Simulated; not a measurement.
# Ti6Au2, r2SCAN: a self-consistent calculation at fixed positions

Program: an electronic-structure code (development build), plane waves with its own PAW datasets. The cell is a crystal's, with a point defect. It was generated, and needn't be a real material.

## Input

Lengths are in Å, energies in eV and positions fractional. Keys for the starting density, mixing and convergence are left out.

```yaml
crystal:
  lattice:
    - [5.142925, 0.045099, -0.009848]
    - [0.045099, 5.128617, -0.023182]
    - [-0.009848, -0.023182, 5.255982]
  atoms:
    - { symbol: Ti, position: [0.251877, 0.008033, 0.510894] }
    - { symbol: Ti, position: [0.496879, 0.757101, 0.996321] }
    - { symbol: Au, position: [0.750358, 0.019163, 0.479427] }
    - { symbol: Ti, position: [0.481307, 0.245163, 0.993158] }
    - { symbol: Ti, position: [0.996729, 0.499552, 0.742881] }
    - { symbol: Ti, position: [0.984785, 0.511853, 0.236154] }
    - { symbol: Au, position: [0.007564, 0.995978, 0.984354] }
    - { symbol: Ti, position: [0.492931, 0.49586, 0.504656] }
kpoints:
  mp_grid: { grid: [4, 4, 4], shift: [0.0, 0.5, 0.5] }
magnetization:
  spin_polarized: false
scf:
  occupations: { method: cold, width: 0.0721 }
  lower_state_search: "off"
hamiltonian:
  pseudopotentials: { kind: paw }
  xc: r2scan
basis:
  ecutwfc: 500
```

## Result

- Free energy: -41354.6117 eV per cell, -5169.3265 eV per atom (its zero depends on the PAW datasets)
- Energy extrapolated to zero smearing: -41354.6101 eV per cell
- Valence electrons: 110
- k-points at the start of the run: 32
- Spin: not polarised

Electrons near each atom are the smooth valence density's integral over a sphere (radii in Å: Ti 1.40, Au 1.40). The spheres may overlap, only waves up to 11 Å⁻¹ are summed, and the values aren't ionic charges.

| Atom | Electrons |
|---|---|
| Ti 1 | 10.91 |
| Ti 2 | 10.91 |
| Au 3 | 18.01 |
| Ti 4 | 10.92 |
| Ti 5 | 10.88 |
| Ti 6 | 10.85 |
| Au 7 | 18.06 |
| Ti 8 | 10.92 |

Long-wave Fourier components of the smooth valence density, as its integral over the cell times exp(-iG·r), in electrons:

| h k l | d, Å | Re | Im |
|---|---|---|---|
| 0 0 1 | 5.256 | 0.50 | 1.19 |
| 1 0 0 | 5.142 | 5.96 | 4.56 |
| 0 1 0 | 5.128 | 12.6 | -1.57 |
| 0 1 -1 | 3.687 | -0.20 | 2.79 |
| 1 0 -1 | 3.682 | 2.49 | -7.08 |
| 1 0 1 | 3.669 | 8.70 | -5.90 |
| 1 1 0 | 3.663 | 4.94 | 5.05 |
| 0 1 1 | 3.654 | 1.01 | 2.56 |
| 1 -1 0 | 3.600 | 4.22 | 2.77 |
| 1 1 -1 | 3.018 | 0.10 | -6.34 |
| 1 1 1 | 2.993 | 3.85 | -4.13 |
| 1 -1 1 | 2.975 | 6.50 | -3.92 |
| 1 -1 -1 | 2.965 | 4.24 | -6.81 |
| 0 0 2 | 2.628 | 33.0 | 2.55 |

This state isn't known to be the ground state.
